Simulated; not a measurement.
# Ba2CoClB2, a composed functional: a self-consistent calculation at fixed positions

Program: an electronic-structure code (development build), plane waves with its own PAW datasets. The cell is a known structure type with other elements put in, at an estimated volume. It was generated, and needn't be a real material.

## Input

Lengths are in Å, energies in eV and positions fractional. Keys for the starting density, mixing and convergence are left out.

```yaml
crystal:
  lattice:
    - [2.13914776, 3.70511036, 0.0]
    - [-2.13914776, 3.70511036, 0.0]
    - [0.0, -2.47007323, 9.55525921]
  atoms:
    - { symbol: Ba, position: [0.255, 0.255, 0.765], spin: 0.0 }
    - { symbol: Ba, position: [0.745, 0.745, 0.235], spin: 0.0 }
    - { symbol: Co, position: [0.5, 0.5, 0.5], spin: 3.0 }
    - { symbol: Cl, position: [0.0, 0.0, 0.0], spin: 0.0 }
    - { symbol: B, position: [0.437, 0.437, 0.311], spin: 0.0 }
    - { symbol: B, position: [0.563, 0.563, 0.689], spin: 0.0 }
kpoints:
  mp_grid: { grid: [5, 5, 2], shift: [0, 0, 0] }
magnetization:
  spin_polarized: true
scf:
  occupations: { method: fermi_dirac }
hamiltonian:
  pseudopotentials: { kind: paw }
  xc:
    exchange: hjs_pbesol
    correlation: pbesol
    exx: { coeff: 0.248, omega: 0.245 }
basis:
  ecutwfc: 420
```

## Result

- Free energy: -18252.5807 eV per cell, -3042.0968 eV per atom (its zero depends on the PAW datasets)
- Energy extrapolated to zero smearing: -18252.5387 eV per cell
- Valence electrons: 50
- k-points at the start of the run: 18
- Spin: collinear
- Total spin moment of the cell: about -1.6 μB

Electrons near each atom are the smooth valence density's integral over a sphere (radii in Å: Ba 1.40, Co 1.39, Cl 1.28, B 1.15). The spheres may overlap, only waves up to 11 Å⁻¹ are summed, and the values aren't ionic charges. The spin moments are the program's own, from other spheres that don't overlap.

| Atom | Electrons | Spin moment, μB |
|---|---|---|
| Ba 1 | 7.49 | -0.12 |
| Ba 2 | 7.49 | -0.12 |
| Co 3 | 16.87 | 1.68 |
| Cl 4 | 6.21 | -0.04 |
| B 5 | 2.87 | -0.45 |
| B 6 | 2.87 | -0.45 |

Long-wave Fourier components of the smooth valence density, as its integral over the cell times exp(-iG·r), in electrons:

| h k l | d, Å | Re | Im |
|---|---|---|---|
| 0 0 1 | 9.555 | -10.3 | 0.00 |
| 0 0 2 | 4.778 | 4.83 | 0.00 |
| 0 1 0 | 3.675 | -13.0 | 0.00 |
| 1 0 0 | 3.675 | -13.0 | 0.00 |
| 1 1 -1 | 3.675 | -13.0 | 0.00 |
| 0 1 -1 | 3.587 | 11.4 | 0.00 |
| 1 0 -1 | 3.587 | 11.4 | 0.00 |
| 1 1 0 | 3.587 | 11.4 | 0.00 |
| 0 1 1 | 3.291 | 24.9 | 0.00 |
| 1 0 1 | 3.291 | 24.9 | 0.00 |
| 1 1 -2 | 3.291 | 24.9 | 0.00 |
| 0 0 3 | 3.185 | -8.48 | 0.00 |
| 0 1 -2 | 3.112 | -8.91 | 0.00 |
| 1 0 -2 | 3.112 | -8.91 | 0.00 |

This state isn't known to be the ground state.
